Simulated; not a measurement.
# Zn4Ge2O8, a composed functional: a self-consistent calculation at fixed positions

Program: an electronic-structure code (development build), plane waves with its own PAW datasets. The cell is a known structure type with other elements put in, then strained and with its atoms displaced. It was generated, and needn't be a real material.

## Input

Lengths are in Å, energies in eV and positions fractional. Keys for the starting density, mixing and convergence are left out.

```yaml
crystal:
  lattice:
    - [-3.549538, 3.527866, 3.271784]
    - [3.537161, -3.533034, 3.26397]
    - [3.537131, 3.520627, -3.277387]
  atoms:
    - { symbol: Zn, position: [0.375116, 0.281319, 0.407141] }
    - { symbol: Zn, position: [0.728068, 0.127494, 0.093673] }
    - { symbol: Zn, position: [0.874053, 0.964039, 0.595349] }
    - { symbol: Zn, position: [0.031578, 0.623102, 0.912351] }
    - { symbol: Ge, position: [0.500267, 0.498588, 0.995557] }
    - { symbol: Ge, position: [0.248681, 0.746633, 0.497815] }
    - { symbol: O, position: [0.634004, 0.443687, 0.801111] }
    - { symbol: O, position: [0.557992, 0.351564, 0.181996] }
    - { symbol: O, position: [0.643283, 0.834673, 0.209538] }
    - { symbol: O, position: [0.178306, 0.38476, 0.827057] }
    - { symbol: O, position: [0.11945, 0.416234, 0.312985] }
    - { symbol: O, position: [0.191174, 0.880848, 0.29928] }
    - { symbol: O, position: [0.110091, 0.813487, 0.684306] }
    - { symbol: O, position: [0.584397, 0.903724, 0.705563] }
kpoints:
  mp_grid: { grid: [4, 4, 4], shift: [0.5, 0.0, 0.0] }
magnetization:
  spin_polarized: false
scf:
  occupations: { method: fermi_dirac }
  lower_state_search: "off"
hamiltonian:
  pseudopotentials: { kind: paw }
  xc: { exchange: r2scan, correlation: pbe }
basis:
  ecutwfc: 500
```

## Result

- Free energy: -26455.8483 eV per cell, -1889.7035 eV per atom (its zero depends on the PAW datasets)
- Energy extrapolated to zero smearing: -26455.8483 eV per cell
- Valence electrons: 124
- k-points at the start of the run: 32
- Spin: not polarised

Electrons near each atom are the smooth valence density's integral over a sphere (radii in Å: Zn 1.40, Ge 1.40, O 0.95). The spheres may overlap, only waves up to 11 Å⁻¹ are summed, and the values aren't ionic charges.

| Atom | Electrons |
|---|---|
| Zn 1 | 11.56 |
| Zn 2 | 11.68 |
| Zn 3 | 11.58 |
| Zn 4 | 11.61 |
| Ge 5 | 16.79 |
| Ge 6 | 16.74 |
| O 7 | 5.96 |
| O 8 | 5.93 |
| O 9 | 5.90 |
| O 10 | 5.98 |
| O 11 | 5.96 |
| O 12 | 5.94 |
| O 13 | 5.95 |
| O 14 | 5.94 |

Long-wave Fourier components of the smooth valence density, as its integral over the cell times exp(-iG·r), in electrons:

| h k l | d, Å | Re | Im |
|---|---|---|---|
| 1 -1 0 | 5.002 | -0.28 | 0.18 |
| 0 0 1 | 4.984 | 0.69 | -0.28 |
| 1 0 -1 | 4.810 | -6.98 | 8.82 |
| 0 1 -1 | 4.796 | -8.48 | -8.42 |
| 0 1 0 | 4.792 | -7.93 | 7.57 |
| 1 0 0 | 4.789 | -7.33 | -7.64 |
| 1 -1 -1 | 3.537 | -0.51 | 0.03 |
| 1 -1 1 | 3.524 | 0.18 | 0.78 |
| 1 1 -1 | 3.268 | 1.02 | -0.40 |
| 2 -1 -1 | 2.852 | -10.6 | -30.6 |
| 1 0 -2 | 2.847 | -30.1 | -10.0 |
| 1 -2 0 | 2.846 | -9.81 | 30.1 |
| 2 -1 0 | 2.844 | -30.9 | 10.6 |
| 1 -2 1 | 2.844 | -29.9 | -9.71 |

This state isn't known to be the ground state.
